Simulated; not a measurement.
# C3OH6, a composed functional: a self-consistent calculation at fixed positions

Program: an electronic-structure code (development build), plane waves with its own PAW datasets. The system is an isolated atom, molecule or cluster in a periodic box.

## Input

Lengths are in Å, energies in eV and positions fractional. Keys for the starting density, mixing and convergence are left out.

```yaml
crystal:
  lattice:
    - [11.521698, 0.0, 0.0]
    - [0.0, 10.323517, 0.0]
    - [0.0, 0.0, 9.525614]
  atoms:
    - { symbol: C, position: [0.406632837, 0.508385484, 0.508479339] }
    - { symbol: C, position: [0.521803214, 0.463496589, 0.447538407] }
    - { symbol: C, position: [0.603745012, 0.547651922, 0.423162394] }
    - { symbol: O, position: [0.313959893, 0.420618514, 0.463124346] }
    - { symbol: H, position: [0.384429158, 0.600417403, 0.476070639] }
    - { symbol: H, position: [0.413010226, 0.507955707, 0.620250078] }
    - { symbol: H, position: [0.536472039, 0.360177466, 0.426374228] }
    - { symbol: H, position: [0.590971916, 0.649600891, 0.442908173] }
    - { symbol: H, position: [0.686040107, 0.513409276, 0.379749922] }
    - { symbol: H, position: [0.316039056, 0.350399109, 0.526331379] }
kpoints:
  mp_grid: { grid: [1, 1, 1], shift: [0.0, 0.0, 0.0] }
magnetization:
  spin_polarized: false
scf:
  occupations: { method: fixed }
  lower_state_search: "off"
hamiltonian:
  pseudopotentials: { kind: paw }
  xc: { exchange: { b88: 0.29, rpw86: 0.71 }, correlation: pbe }
basis:
  ecutwfc: 420
```

## Result

- Free energy: -1428.6772 eV per cell, -142.8677 eV per atom (its zero depends on the PAW datasets)
- Valence electrons: 24
- k-points at the start of the run: 1
- Spin: not polarised

Electrons near each atom are the smooth valence density's integral over a sphere (radii in Å: C 1.06, O 0.95, H 0.66). The spheres may overlap, only waves up to 11 Å⁻¹ are summed, and the values aren't ionic charges.

| Atom | Electrons |
|---|---|
| C 1 | 4.78 |
| C 2 | 4.67 |
| C 3 | 4.65 |
| O 4 | 5.94 |
| H 5 | 0.96 |
| H 6 | 0.92 |
| H 7 | 0.86 |
| H 8 | 0.89 |
| H 9 | 0.87 |
| H 10 | 1.13 |

Long-wave Fourier components of the smooth valence density, as its integral over the cell times exp(-iG·r), in electrons:

| h k l | d, Å | Re | Im |
|---|---|---|---|
| 1 0 0 | 11.522 | -16.4 | -5.09 |
| 0 1 0 | 10.323 | -20.9 | -2.37 |
| 0 0 1 | 9.526 | -21.3 | -5.01 |
| 1 1 0 | 7.689 | 10.8 | 5.03 |
| 1 -1 0 | 7.689 | 17.9 | 3.54 |
| 1 0 1 | 7.341 | 15.7 | 8.54 |
| 1 0 -1 | 7.341 | 13.3 | 1.82 |
| 0 1 1 | 7.001 | 18.2 | 6.57 |
| 0 1 -1 | 7.001 | 18.8 | -1.97 |
| 1 1 1 | 5.983 | -10.4 | -7.05 |
| 1 1 -1 | 5.983 | -8.46 | -3.19 |
| 1 -1 1 | 5.983 | -17.2 | -7.38 |
| 1 -1 -1 | 5.983 | -14.7 | 0.08 |
| 2 0 0 | 5.761 | 2.12 | 3.17 |

This state isn't known to be the ground state.
